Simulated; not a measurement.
# Pd10In6, PBE: a self-consistent calculation at fixed positions

Program: an electronic-structure code (development build), plane waves with its own PAW datasets. The cell is strained, with displaced atoms. It was generated, and needn't be a real material.

## Input

Lengths are in Å, energies in eV and positions fractional. Keys for the starting density, mixing and convergence are left out.

```yaml
crystal:
  lattice:
    - [10.868078, -0.087849, -0.051333]
    - [-0.044642, 5.68209, -0.018951]
    - [-0.019746, -0.014345, 4.29532]
  atoms:
    - { symbol: Pd, position: [0.23464, 0.093038, 0.000391] }
    - { symbol: Pd, position: [0.766633, 0.914518, 0.02233] }
    - { symbol: Pd, position: [0.730264, 0.415597, 0.010452] }
    - { symbol: Pd, position: [0.277845, 0.590313, 0.978147] }
    - { symbol: In, position: [0.156216, 0.322926, 0.501358] }
    - { symbol: In, position: [0.858335, 0.66481, 0.489617] }
    - { symbol: In, position: [0.64952, 0.161629, 0.486483] }
    - { symbol: In, position: [0.354247, 0.84383, 0.507248] }
    - { symbol: Pd, position: [0.005092, 0.506594, 0.981718] }
    - { symbol: Pd, position: [0.500426, 0.97053, 0.008436] }
    - { symbol: Pd, position: [0.3876, 0.310784, 0.502484] }
    - { symbol: Pd, position: [0.611175, 0.669834, 0.498555] }
    - { symbol: Pd, position: [0.888821, 0.17864, 0.485459] }
    - { symbol: Pd, position: [0.111723, 0.821992, 0.514043] }
    - { symbol: In, position: [0.004641, 0.992928, 0.006246] }
    - { symbol: In, position: [0.491171, 0.498934, 0.988592] }
kpoints:
  mp_grid: { grid: [2, 3, 4], shift: [0.5, 0.5, 0.0] }
magnetization:
  spin_polarized: false
scf:
  occupations: { method: methfessel_paxton, width: 0.2194 }
  lower_state_search: "off"
hamiltonian:
  pseudopotentials: { kind: paw }
  xc: pbe
basis:
  ecutwfc: 420
```

## Result

- Free energy: -103322.4393 eV per cell, -6457.6525 eV per atom (its zero depends on the PAW datasets)
- Energy extrapolated to zero smearing: -103322.4340 eV per cell
- Valence electrons: 258
- k-points at the start of the run: 12
- Spin: not polarised

Electrons near each atom are the smooth valence density's integral over a sphere (radii in Å: Pd 1.40, In 1.40). The spheres may overlap, only waves up to 11 Å⁻¹ are summed, and the values aren't ionic charges.

| Atom | Electrons |
|---|---|
| Pd 1 | 17.43 |
| Pd 2 | 17.37 |
| Pd 3 | 17.35 |
| Pd 4 | 17.47 |
| In 5 | 11.66 |
| In 6 | 11.61 |
| In 7 | 11.62 |
| In 8 | 11.67 |
| Pd 9 | 17.25 |
| Pd 10 | 17.31 |
| Pd 11 | 17.46 |
| Pd 12 | 17.36 |
| Pd 13 | 17.36 |
| Pd 14 | 17.40 |
| In 15 | 11.78 |
| In 16 | 11.87 |

Long-wave Fourier components of the smooth valence density, as its integral over the cell times exp(-iG·r), in electrons:

| h k l | d, Å | Re | Im |
|---|---|---|---|
| 1 0 0 | 10.867 | -1.81 | -2.07 |
| 0 1 0 | 5.681 | 1.19 | 2.40 |
| 2 0 0 | 5.433 | -9.80 | 2.00 |
| 1 -1 0 | 5.068 | 5.68 | 0.47 |
| 1 1 0 | 5.002 | 3.29 | -2.02 |
| 0 0 1 | 4.295 | 9.37 | -0.70 |
| 1 0 -1 | 4.007 | -9.41 | -1.26 |
| 1 0 1 | 3.982 | 6.91 | 0.05 |
| 2 -1 0 | 3.958 | -12.7 | -6.42 |
| 2 1 0 | 3.896 | 11.1 | 5.09 |
| 3 0 0 | 3.622 | 3.77 | -2.27 |
| 0 1 -1 | 3.438 | 1.03 | 9.53 |
| 0 1 1 | 3.415 | -4.08 | -1.22 |
| 2 0 -1 | 3.385 | -7.06 | -1.84 |

This state isn't known to be the ground state.
